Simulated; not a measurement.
# V4Mg4O12, PBE +U: a self-consistent calculation at fixed positions

Program: an electronic-structure code (development build), plane waves with its own PAW datasets. The cell matches entry 1527260 of the Crystallography Open Database, at 1.025 times its volume per atom.

## Input

Lengths are in Å, energies in eV and positions fractional. Keys for the starting density, mixing and convergence are left out.

```yaml
crystal:
  lattice:
    - [5.33438697, 0.0, 0.0]
    - [0.0, 10.10014905, 0.0]
    - [0.0, 0.0, -5.28196056]
  atoms:
    - { symbol: V, position: [0.0, 0.3263, 0.0], spin: 2.0 }
    - { symbol: V, position: [0.5, 0.8263, 0.0], spin: 2.0 }
    - { symbol: V, position: [0.0, 0.6737, 0.0], spin: 2.0 }
    - { symbol: V, position: [0.5, 0.1737, 0.0], spin: 2.0 }
    - { symbol: Mg, position: [0.0, 0.1887, 0.5] }
    - { symbol: Mg, position: [0.5, 0.6887, 0.5] }
    - { symbol: Mg, position: [0.0, 0.8113, 0.5] }
    - { symbol: Mg, position: [0.5, 0.3113, 0.5] }
    - { symbol: O, position: [0.25, 0.25, 0.752] }
    - { symbol: O, position: [0.75, 0.75, 0.752] }
    - { symbol: O, position: [0.25, 0.75, 0.248] }
    - { symbol: O, position: [0.75, 0.25, 0.248] }
    - { symbol: O, position: [0.25, 0.25, 0.248] }
    - { symbol: O, position: [0.75, 0.75, 0.248] }
    - { symbol: O, position: [0.25, 0.75, 0.752] }
    - { symbol: O, position: [0.75, 0.25, 0.752] }
    - { symbol: O, position: [0.0, 0.0, 0.5] }
    - { symbol: O, position: [0.5, 0.5, 0.5] }
    - { symbol: O, position: [0.0, 0.5, 0.0] }
    - { symbol: O, position: [0.5, 0.0, 0.0] }
kpoints:
  mp_grid: { grid: [4, 2, 4], shift: [0.0, 0.5, 0.0] }
magnetization:
  spin_polarized: true
scf:
  occupations: { method: fermi_dirac }
hamiltonian:
  pseudopotentials: { kind: paw }
  xc: pbe
  hubbard:
    projectors: all-electron-ortho-atomic
    sites: [{ species: V, l: d, u_eff: 6.22 }]
basis:
  ecutwfc: 420
```

## Result

- Free energy: -26149.1004 eV per cell, -1307.4550 eV per atom (its zero depends on the PAW datasets)
- Energy extrapolated to zero smearing: -26148.9814 eV per cell
- Valence electrons: 164
- k-points at the start of the run: 16 (the crystal's symmetry wasn't imposed)
- Spin: collinear
- Total spin moment of the cell: about 4.0 μB

Electrons near each atom are the smooth valence density's integral over a sphere (radii in Å: V 1.40, Mg 1.40, O 0.95). The spheres may overlap, only waves up to 11 Å⁻¹ are summed, and the values aren't ionic charges. The spin moments are the program's own, from other spheres that don't overlap.

| Atom | Electrons | Spin moment, μB |
|---|---|---|
| V 1 | 12.87 | 1.18 |
| V 2 | 12.87 | 1.18 |
| V 3 | 12.87 | 1.18 |
| V 4 | 12.87 | 1.18 |
| Mg 5 | 10.17 | 0.00 |
| Mg 6 | 10.17 | 0.00 |
| Mg 7 | 10.17 | 0.00 |
| Mg 8 | 10.17 | 0.00 |
| O 9 | 5.77 | -0.09 |
| O 10 | 5.77 | -0.09 |
| O 11 | 5.77 | -0.09 |
| O 12 | 5.77 | -0.09 |
| O 13 | 5.77 | -0.09 |
| O 14 | 5.77 | -0.09 |
| O 15 | 5.77 | -0.09 |
| O 16 | 5.77 | -0.09 |
| O 17 | 5.52 | -0.59 |
| O 18 | 5.52 | -0.59 |
| O 19 | 5.80 | -0.23 |
| O 20 | 5.80 | -0.23 |

Long-wave Fourier components of the smooth valence density, as the integral over the cell of the density times exp(-iG·r), in electrons:

| h k l | d, Å | Re | Im |
|---|---|---|---|
| 0 0 1 | 5.282 | 8.84 | 0.00 |
| 0 2 0 | 5.050 | -70.9 | 0.00 |
| 1 1 0 | 4.717 | -6.31 | 0.00 |
| 1 -1 0 | 4.717 | -6.31 | 0.00 |
| 0 2 1 | 3.650 | 0.28 | 0.00 |
| 0 2 -1 | 3.650 | 0.28 | 0.00 |
| 1 1 1 | 3.518 | -47.7 | 0.00 |
| 1 1 -1 | 3.518 | -47.7 | 0.00 |
| 1 -1 1 | 3.518 | -47.7 | 0.00 |
| 1 -1 -1 | 3.518 | -47.7 | 0.00 |
| 1 3 0 | 2.847 | 5.55 | 0.00 |
| 1 -3 0 | 2.847 | 5.55 | 0.00 |
| 2 0 0 | 2.667 | 39.2 | 0.00 |
| 0 0 2 | 2.641 | 39.8 | 0.00 |

This state isn't known to be the ground state.
